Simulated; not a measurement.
# Mo2S4Cr2, r2SCAN: a self-consistent calculation at fixed positions

Program: an electronic-structure code (development build), plane waves with its own PAW datasets. The cell is a known structure type with other elements put in, at an estimated volume. It was generated, and needn't be a real material.

## Input

Lengths are in Å, energies in eV and positions fractional. Keys for the starting density, mixing and convergence are left out.

```yaml
crystal:
  lattice:
    - [1.69910512, 0.98098093, 6.24704282]
    - [-1.69910512, 2.94294278, 0.0]
    - [5.09731537, -0.98098093, -6.24704282]
  atoms:
    - { symbol: Mo, position: [0.0, 0.5, 0.5] }
    - { symbol: Mo, position: [0.5, 0.5, 0.0] }
    - { symbol: S, position: [0.026, 0.737, 0.237] }
    - { symbol: S, position: [0.526, 0.737, 0.737] }
    - { symbol: S, position: [0.474, 0.263, 0.263] }
    - { symbol: S, position: [0.974, 0.263, 0.763] }
    - { symbol: Cr, position: [0.0, 0.0, 0.0] }
    - { symbol: Cr, position: [0.5, 0.0, 0.5] }
kpoints:
  mp_grid: { grid: [4, 6, 3], shift: [0.0, 0.0, 0.5] }
magnetization:
  spin_polarized: true
scf:
  occupations: { method: fermi_dirac, width: 0.0222 }
hamiltonian:
  pseudopotentials: { kind: paw }
  xc: r2scan
basis:
  ecutwfc: 500
```

## Result

- Free energy: -20326.4490 eV per cell, -2540.8061 eV per atom (its zero depends on the PAW datasets)
- Energy extrapolated to zero smearing: -20326.4455 eV per cell
- Valence electrons: 80
- k-points at the start of the run: 38 (the crystal's symmetry wasn't imposed)
- Spin: collinear
- Total spin moment of the cell: about 0.0 μB

Electrons near each atom are the smooth valence density's integral over a sphere (radii in Å: Mo 1.40, S 1.32, Cr 1.40). The spheres may overlap, only waves up to 11 Å⁻¹ are summed, and the values aren't ionic charges. The spin moments are the program's own, from other spheres that don't overlap.

| Atom | Electrons | Spin moment, μB |
|---|---|---|
| Mo 1 | 12.39 | -2.18 |
| Mo 2 | 12.39 | 2.18 |
| S 3 | 5.66 | -0.01 |
| S 4 | 5.66 | 0.01 |
| S 5 | 5.66 | 0.01 |
| S 6 | 5.66 | -0.01 |
| Cr 7 | 13.65 | -3.10 |
| Cr 8 | 13.65 | 3.10 |

Long-wave Fourier components of the smooth valence density, as its integral over the cell times exp(-iG·r), in electrons:

| h k l | d, Å | Re | Im |
|---|---|---|---|
| 1 0 -1 | 6.247 | 6.00 | 0.00 |
| 2 0 -2 | 3.123 | 25.4 | 0.00 |
| 0 1 0 | 2.907 | 2.74 | 0.00 |
| 1 0 1 | 2.907 | 2.72 | 0.00 |
| 0 1 -2 | 2.907 | 2.74 | 0.00 |
| 1 1 -1 | 2.808 | 23.1 | 0.00 |
| 0 0 2 | 2.808 | 23.2 | 0.00 |
| 1 -1 1 | 2.808 | 23.1 | 0.00 |
| 1 -1 -1 | 2.492 | 35.6 | 0.00 |
| 2 0 0 | 2.492 | 35.6 | 0.00 |
| 1 1 -3 | 2.492 | 35.6 | 0.00 |
| 2 1 -2 | 2.315 | 1.91 | 0.00 |
| 1 0 -3 | 2.315 | 1.88 | 0.00 |
| 2 -1 0 | 2.315 | 1.91 | 0.00 |

This state isn't known to be the ground state.
